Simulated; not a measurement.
# Au4Se8Na4, r2SCAN: a self-consistent calculation at fixed positions

Program: an electronic-structure code (development build), plane waves with its own PAW datasets. The cell matches entry 1510244 of the Crystallography Open Database, at 1.036 times its volume per atom.

## Input

Lengths are in Å, energies in eV and positions fractional. Keys for the starting density, mixing and convergence are left out.

```yaml
crystal:
  lattice:
    - [7.07329, 0.0, 0.0]
    - [0.0, 8.472569, 0.0]
    - [-1.787151, 0.0, 6.564217]
  atoms:
    - { symbol: Au, position: [0.2176, 0.6311, 0.0087] }
    - { symbol: Au, position: [0.7824, 0.1311, 0.4913] }
    - { symbol: Au, position: [0.7824, 0.3689, 0.9913] }
    - { symbol: Au, position: [0.2176, 0.8689, 0.5087] }
    - { symbol: Se, position: [0.4157, 0.8314, 0.2506] }
    - { symbol: Se, position: [0.5843, 0.3314, 0.2494] }
    - { symbol: Se, position: [0.5843, 0.1686, 0.7494] }
    - { symbol: Se, position: [0.4157, 0.6686, 0.7506] }
    - { symbol: Na, position: [0.275, 0.366, 0.488] }
    - { symbol: Na, position: [0.725, 0.866, 0.012] }
    - { symbol: Na, position: [0.725, 0.634, 0.512] }
    - { symbol: Na, position: [0.275, 0.134, 0.988] }
    - { symbol: Se, position: [0.9795, 0.5764, 0.2122] }
    - { symbol: Se, position: [0.0205, 0.0764, 0.2878] }
    - { symbol: Se, position: [0.0205, 0.4236, 0.7878] }
    - { symbol: Se, position: [0.9795, 0.9236, 0.7122] }
kpoints:
  mp_grid: { grid: [3, 2, 3], shift: [0.5, 0.0, 0.0] }
magnetization:
  spin_polarized: false
scf:
  occupations: { method: methfessel_paxton, width: 0.0478 }
  lower_state_search: "off"
hamiltonian:
  pseudopotentials: { kind: paw }
  xc: r2scan
basis:
  ecutwfc: 500
```

## Result

- Free energy: -102443.2731 eV per cell, -6402.7046 eV per atom (its zero depends on the PAW datasets)
- Energy extrapolated to zero smearing: -102443.2731 eV per cell
- Valence electrons: 240
- k-points at the start of the run: 10
- Spin: not polarised

Electrons near each atom are the smooth valence density's integral over a sphere (radii in Å: Au 1.40, Se 1.40, Na 1.40). The spheres may overlap, only waves up to 11 Å⁻¹ are summed, and the values aren't ionic charges.

| Atom | Electrons |
|---|---|
| Au 1 | 17.94 |
| Au 2 | 17.94 |
| Au 3 | 17.94 |
| Au 4 | 17.94 |
| Se 5 | 15.05 |
| Se 6 | 15.05 |
| Se 7 | 15.05 |
| Se 8 | 15.05 |
| Na 9 | 8.22 |
| Na 10 | 8.22 |
| Na 11 | 8.22 |
| Na 12 | 8.22 |
| Se 13 | 15.05 |
| Se 14 | 15.05 |
| Se 15 | 15.05 |
| Se 16 | 15.05 |

Long-wave Fourier components of the smooth valence density, as the integral over the cell of the density times exp(-iG·r), in electrons:

| h k l | d, Å | Re | Im |
|---|---|---|---|
| 1 0 0 | 6.825 | 16.2 | 0.00 |
| 1 1 0 | 5.315 | 44.2 | 0.00 |
| 1 -1 0 | 5.315 | -44.2 | 0.00 |
| 0 1 1 | 5.189 | -34.0 | 0.00 |
| 0 1 -1 | 5.189 | -34.0 | 0.00 |
| 1 1 -1 | 4.619 | -7.03 | 0.00 |
| 1 -1 -1 | 4.619 | -7.03 | 0.00 |
| 0 2 0 | 4.236 | -5.12 | 0.00 |
| 1 1 1 | 3.771 | -34.9 | 0.00 |
| 1 -1 1 | 3.771 | -34.9 | 0.00 |
| 1 2 0 | 3.599 | 48.8 | 0.00 |
| 1 -2 0 | 3.599 | 48.8 | 0.00 |
| 0 2 1 | 3.559 | 2.03 | 0.00 |
| 0 2 -1 | 3.559 | -2.03 | 0.00 |

This state isn't known to be the ground state.
